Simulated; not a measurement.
# P2Ag2K4, PBE0: a self-consistent calculation at fixed positions

Program: an electronic-structure code (development build), plane waves with its own PAW datasets. The cell matches entry 8103396 of the Crystallography Open Database, at 1.013 times its volume per atom.

## Input

Lengths are in Å, energies in eV and positions fractional. Keys for the starting density, mixing and convergence are left out.

```yaml
crystal:
  lattice:
    - [4.927472, 3.863443, 0.0]
    - [4.927472, -3.863443, 0.0]
    - [0.0, 0.0, -5.989492]
  atoms:
    - { symbol: P, position: [0.24794, 0.75206, 0.75] }
    - { symbol: P, position: [0.75206, 0.24794, 0.25] }
    - { symbol: Ag, position: [0.5, 0.5, 0.0] }
    - { symbol: Ag, position: [0.5, 0.5, 0.5] }
    - { symbol: K, position: [0.69043, 0.96835, 0.75] }
    - { symbol: K, position: [0.30957, 0.03165, 0.25] }
    - { symbol: K, position: [0.96835, 0.69043, 0.25] }
    - { symbol: K, position: [0.03165, 0.30957, 0.75] }
kpoints:
  mp_grid: { grid: [2, 2, 2], shift: [0, 0, 0] }
magnetization:
  spin_polarized: false
scf:
  occupations: { method: fermi_dirac }
hamiltonian:
  pseudopotentials: { kind: paw }
  xc: pbe0
basis:
  ecutwfc: 420
```

## Result

The hybrid ran on the mesh above. Its free energy and density were then corrected to a 3×3×3 mesh, by adding the change that a PBE run showed between the two meshes.

- Free energy: -22857.6633 eV per cell, -2857.2079 eV per atom (its zero depends on the PAW datasets)
- Valence electrons: 84
- k-points at the start of the run: 6
- Spin: not polarised

Electrons near each atom are the smooth valence density's integral over a sphere (radii in Å: P 1.39, Ag 1.40, K 1.40). The spheres may overlap, only waves up to 11 Å⁻¹ are summed, and the values aren't ionic charges.

| Atom | Electrons |
|---|---|
| P 1 | 4.45 |
| P 2 | 4.45 |
| Ag 3 | 18.16 |
| Ag 4 | 18.16 |
| K 5 | 7.85 |
| K 6 | 7.85 |
| K 7 | 7.85 |
| K 8 | 7.85 |

Long-wave Fourier components of the smooth valence density, as its integral over the cell times exp(-iG·r), in electrons:

| h k l | d, Å | Re | Im |
|---|---|---|---|
| 0 1 0 | 6.081 | -24.8 | 0.00 |
| 1 0 0 | 6.081 | -24.8 | 0.00 |
| 1 1 0 | 4.928 | 24.8 | 0.00 |
| 0 1 1 | 4.267 | 2.95 | 0.00 |
| 0 1 -1 | 4.267 | -2.95 | 0.00 |
| 1 0 1 | 4.267 | -2.95 | 0.00 |
| 1 0 -1 | 4.267 | 2.95 | 0.00 |
| 1 -1 0 | 3.863 | 19.2 | 0.00 |
| 1 -1 1 | 3.247 | -21.0 | 0.00 |
| 1 -1 -1 | 3.247 | 21.0 | 0.00 |
| 0 2 0 | 3.040 | 23.9 | 0.00 |
| 2 0 0 | 3.040 | 23.9 | 0.00 |
| 1 2 0 | 3.023 | -38.3 | 0.00 |
| 2 1 0 | 3.023 | -38.3 | 0.00 |

This state isn't known to be the ground state.
